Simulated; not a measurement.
# SmO6GeTe, a composed functional +U: a self-consistent calculation at fixed positions

Program: an electronic-structure code (development build), plane waves with its own PAW datasets. The cell is a known structure type with other elements put in, then strained and with its atoms displaced. It was generated, and needn't be a real material.

## Input

Lengths are in Å, energies in eV and positions fractional. Keys for the starting density, mixing and convergence are left out.

```yaml
crystal:
  lattice:
    - [2.571963, 4.449064, -0.226168]
    - [-2.60642, 4.468958, -0.092022]
    - [-0.143104, -0.195975, 5.212672]
  atoms:
    - { symbol: Sm, position: [0.033015, 0.969299, 0.042354] }
    - { symbol: O, position: [0.338424, 0.618416, 0.325116] }
    - { symbol: O, position: [0.963622, 0.367742, 0.265773] }
    - { symbol: O, position: [0.591799, 0.045319, 0.321411] }
    - { symbol: O, position: [0.021176, 0.582245, 0.642938] }
    - { symbol: O, position: [0.661497, 0.33064, 0.678148] }
    - { symbol: O, position: [0.363144, 0.003768, 0.606785] }
    - { symbol: Ge, position: [0.711265, 0.661429, 0.518923] }
    - { symbol: Te, position: [0.300155, 0.321659, 0.515372] }
kpoints:
  mp_grid: { grid: [4, 4, 4], shift: [0.0, 0.5, 0.5] }
magnetization:
  spin_polarized: false
scf:
  occupations: { method: fermi_dirac }
hamiltonian:
  pseudopotentials: { kind: paw }
  xc: { exchange: { rpw86: 0.45, pbe: 0.55 }, correlation: vwn5 }
  hubbard:
    projectors: all-electron-ortho-atomic
    sites: [{ species: Sm, l: f, u_eff: 3.91 }]
basis:
  ecutwfc: 420
```

## Result

- Free energy: -23203.7781 eV per cell, -2578.1976 eV per atom (its zero depends on the PAW datasets)
- Energy extrapolated to zero smearing: -23203.7334 eV per cell
- Valence electrons: 82
- k-points at the start of the run: 32
- Spin: not polarised

Electrons near each atom are the smooth valence density's integral over a sphere (radii in Å: Sm 1.40, O 0.95, Ge 1.40, Te 1.40). The spheres may overlap, only waves up to 11 Å⁻¹ are summed, and the values aren't ionic charges.

| Atom | Electrons |
|---|---|
| Sm 1 | 13.84 |
| O 2 | 5.83 |
| O 3 | 5.83 |
| O 4 | 5.88 |
| O 5 | 6.47 |
| O 6 | 5.75 |
| O 7 | 6.19 |
| Ge 8 | 14.96 |
| Te 9 | 17.37 |

Eigenvalues of the Hubbard occupation matrices (for one spin):

- Sm 1 4f: 0.00 0.00 0.01 0.01 0.91 0.98 0.98

Long-wave Fourier components of the smooth valence density, as its integral over the cell times exp(-iG·r), in electrons:

| h k l | d, Å | Re | Im |
|---|---|---|---|
| 0 0 1 | 5.197 | -27.9 | -3.61 |
| 0 1 0 | 4.493 | -3.93 | -2.95 |
| 1 0 0 | 4.451 | 1.83 | -3.27 |
| 1 1 0 | 4.450 | -7.86 | 0.27 |
| 1 0 -1 | 3.529 | 20.2 | 2.44 |
| 1 1 -1 | 3.510 | 26.3 | 2.91 |
| 0 1 1 | 3.415 | 19.2 | -1.49 |
| 0 1 -1 | 3.383 | 18.0 | 5.85 |
| 1 1 1 | 3.264 | 25.5 | -4.25 |
| 1 0 1 | 3.250 | 15.4 | -2.36 |
| 0 0 2 | 2.598 | 11.6 | -11.4 |
| 1 -1 0 | 2.586 | 6.62 | -5.41 |
| 1 2 0 | 2.585 | 13.9 | 1.34 |
| 2 1 0 | 2.562 | 14.5 | -3.79 |

This state isn't known to be the ground state.
